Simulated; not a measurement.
# B2I4O6F2, r2SCAN: a self-consistent calculation at fixed positions

Program: an electronic-structure code (development build), plane waves with its own PAW datasets. The cell is a known structure type with other elements put in, at an estimated volume, with no exact symmetry. It was generated, and needn't be a real material.

## Input

Lengths are in Å, energies in eV and positions fractional. Keys for the starting density, mixing and convergence are left out.

```yaml
crystal:
  lattice:
    - [5.65860026, 0.00088013, 0.00645892]
    - [-2.82853781, 4.96214348, -0.07359251]
    - [-2.81695056, 1.50162029, 10.65107711]
  atoms:
    - { symbol: B, position: [0.725235, 0.251949, 0.258379] }
    - { symbol: B, position: [0.246806, 0.758822, 0.7532] }
    - { symbol: I, position: [0.45442, 0.567309, 0.303861] }
    - { symbol: I, position: [0.065848, 0.925976, 0.190563] }
    - { symbol: I, position: [0.559368, 0.427352, 0.702363] }
    - { symbol: I, position: [0.928532, 0.077451, 0.820541] }
    - { symbol: O, position: [0.029207, 0.232936, 0.233645] }
    - { symbol: O, position: [0.735064, 0.540062, 0.26496] }
    - { symbol: O, position: [0.459116, 0.973667, 0.240808] }
    - { symbol: O, position: [0.935406, 0.743475, 0.737138] }
    - { symbol: O, position: [0.252985, 0.47762, 0.750053] }
    - { symbol: O, position: [0.55323, 0.092897, 0.74256] }
    - { symbol: F, position: [0.487755, 0.487324, 0.496872] }
    - { symbol: F, position: [0.985785, 0.989857, 0.995997] }
kpoints:
  mp_grid: { grid: [4, 4, 2], shift: [0.0, 0.5, 0.0] }
magnetization:
  spin_polarized: false
scf:
  occupations: { method: fermi_dirac }
  lower_state_search: "off"
hamiltonian:
  pseudopotentials: { kind: paw }
  xc: r2scan
total_charge: 2
basis:
  ecutwfc: 500
```

## Result

- Free energy: -35434.8693 eV per cell, -2531.0621 eV per atom (its zero depends on the PAW datasets)
- Energy extrapolated to zero smearing: -35434.7602 eV per cell
- Valence electrons: 122
- k-points at the start of the run: 16
- Spin: not polarised

Electrons near each atom are the smooth valence density's integral over a sphere (radii in Å: B 1.15, I 1.40, O 0.95, F 0.96). The spheres may overlap, only waves up to 11 Å⁻¹ are summed, and the values aren't ionic charges.

| Atom | Electrons |
|---|---|
| B 1 | 2.74 |
| B 2 | 2.52 |
| I 3 | 15.31 |
| I 4 | 15.18 |
| I 5 | 15.37 |
| I 6 | 15.25 |
| O 7 | 5.56 |
| O 8 | 5.81 |
| O 9 | 5.71 |
| O 10 | 5.64 |
| O 11 | 5.66 |
| O 12 | 5.76 |
| F 13 | 6.68 |
| F 14 | 6.80 |

Long-wave Fourier components of the smooth valence density, as its integral over the cell times exp(-iG·r), in electrons:

| h k l | d, Å | Re | Im |
|---|---|---|---|
| 0 0 1 | 10.675 | 2.23 | -0.16 |
| 0 0 2 | 5.337 | -64.5 | 1.07 |
| 0 1 0 | 4.924 | -0.62 | -2.24 |
| 1 0 0 | 4.851 | -1.68 | 3.00 |
| 1 -1 -1 | 4.846 | 1.52 | 4.61 |
| 1 -1 0 | 4.720 | 39.7 | -2.28 |
| 1 0 -1 | 4.716 | 40.1 | -0.13 |
| 0 1 1 | 4.701 | 43.0 | -2.36 |
| 0 1 -1 | 4.272 | 16.0 | 1.23 |
| 1 0 1 | 4.167 | 18.9 | 0.90 |
| 1 -1 -2 | 4.159 | 18.4 | 0.96 |
| 1 -1 1 | 3.930 | -0.94 | 0.51 |
| 1 0 -2 | 3.923 | 7.79 | -1.11 |
| 0 1 2 | 3.869 | 4.40 | -0.37 |

This state isn't known to be the ground state.
